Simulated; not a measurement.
# Cd4P6Cl2, r2SCAN +U: a self-consistent calculation at fixed positions

Program: an electronic-structure code (development build), plane waves with its own PAW datasets. The cell is a known structure type with other elements put in, then strained and with its atoms displaced. It was generated, and needn't be a real material.

## Input

Lengths are in Å, energies in eV and positions fractional. Keys for the starting density, mixing and convergence are left out.

```yaml
crystal:
  lattice:
    - [4.04039, 4.553422, 0.01873]
    - [4.05705, -4.568229, -0.058618]
    - [1.387116, -0.065558, -7.451182]
  atoms:
    - { symbol: Cd, position: [0.129236, 0.84368, 0.03461] }
    - { symbol: Cd, position: [0.830947, 0.16553, 0.510073] }
    - { symbol: Cd, position: [0.632029, 0.381875, 0.923998] }
    - { symbol: Cd, position: [0.406725, 0.640334, 0.430102] }
    - { symbol: P, position: [0.176592, 0.106793, 0.703522] }
    - { symbol: P, position: [0.073265, 0.17388, 0.189294] }
    - { symbol: P, position: [0.051817, 0.420029, 0.020723] }
    - { symbol: P, position: [0.498594, 0.023534, 0.522727] }
    - { symbol: P, position: [0.398822, 0.34112, 0.230806] }
    - { symbol: P, position: [0.344873, 0.428989, 0.714756] }
    - { symbol: Cl, position: [0.564013, 0.860755, 0.934875] }
    - { symbol: Cl, position: [0.846158, 0.589118, 0.431813] }
kpoints:
  mp_grid: { grid: [3, 3, 3], shift: [0.0, 0.0, 0.0] }
magnetization:
  spin_polarized: false
scf:
  occupations: { method: fermi_dirac }
  lower_state_search: "off"
hamiltonian:
  pseudopotentials: { kind: paw }
  xc: r2scan
  hubbard:
    projectors: all-electron-ortho-atomic
    sites: [{ species: Cd, l: d, u_eff: 4.46 }]
basis:
  ecutwfc: 500
```

## Result

- Free energy: -39795.1036 eV per cell, -3316.2586 eV per atom (its zero depends on the PAW datasets)
- Energy extrapolated to zero smearing: -39795.1021 eV per cell
- Valence electrons: 124
- k-points at the start of the run: 14
- Spin: not polarised

Electrons near each atom are the smooth valence density's integral over a sphere (radii in Å: Cd 1.40, P 1.39, Cl 1.28). The spheres may overlap, only waves up to 11 Å⁻¹ are summed, and the values aren't ionic charges.

| Atom | Electrons |
|---|---|
| Cd 1 | 18.70 |
| Cd 2 | 19.02 |
| Cd 3 | 18.72 |
| Cd 4 | 18.88 |
| P 5 | 4.57 |
| P 6 | 5.19 |
| P 7 | 4.91 |
| P 8 | 4.74 |
| P 9 | 4.50 |
| P 10 | 4.72 |
| Cl 11 | 6.20 |
| Cl 12 | 6.23 |

Eigenvalues of the Hubbard occupation matrices (for one spin):

- Cd 1 4d: 0.99 1.00 1.00 1.00 1.00
- Cd 2 4d: 0.99 0.99 0.99 1.00 1.00
- Cd 3 4d: 0.99 1.00 1.00 1.00 1.00
- Cd 4 4d: 0.99 1.00 1.00 1.00 1.00

Long-wave Fourier components of the smooth valence density, as its integral over the cell times exp(-iG·r), in electrons:

| h k l | d, Å | Re | Im |
|---|---|---|---|
| 0 0 1 | 7.444 | -0.71 | -2.16 |
| 0 1 0 | 5.996 | -7.12 | -4.26 |
| 1 0 0 | 5.993 | -8.39 | 1.23 |
| 0 1 1 | 5.062 | 12.7 | 7.40 |
| 1 0 1 | 4.997 | -4.46 | -15.7 |
| 1 -1 0 | 4.560 | -6.19 | 0.71 |
| 1 0 -1 | 4.396 | 15.1 | -3.61 |
| 0 1 -1 | 4.356 | -10.7 | 4.38 |
| 1 1 0 | 3.977 | 47.1 | -7.02 |
| 1 -1 -1 | 3.918 | -3.77 | -43.7 |
| 1 -1 1 | 3.860 | 9.11 | -45.3 |
| 1 1 1 | 3.818 | -0.81 | 2.04 |
| 0 0 2 | 3.722 | 49.6 | 16.2 |
| 0 1 2 | 3.404 | -1.33 | -13.9 |

This state isn't known to be the ground state.
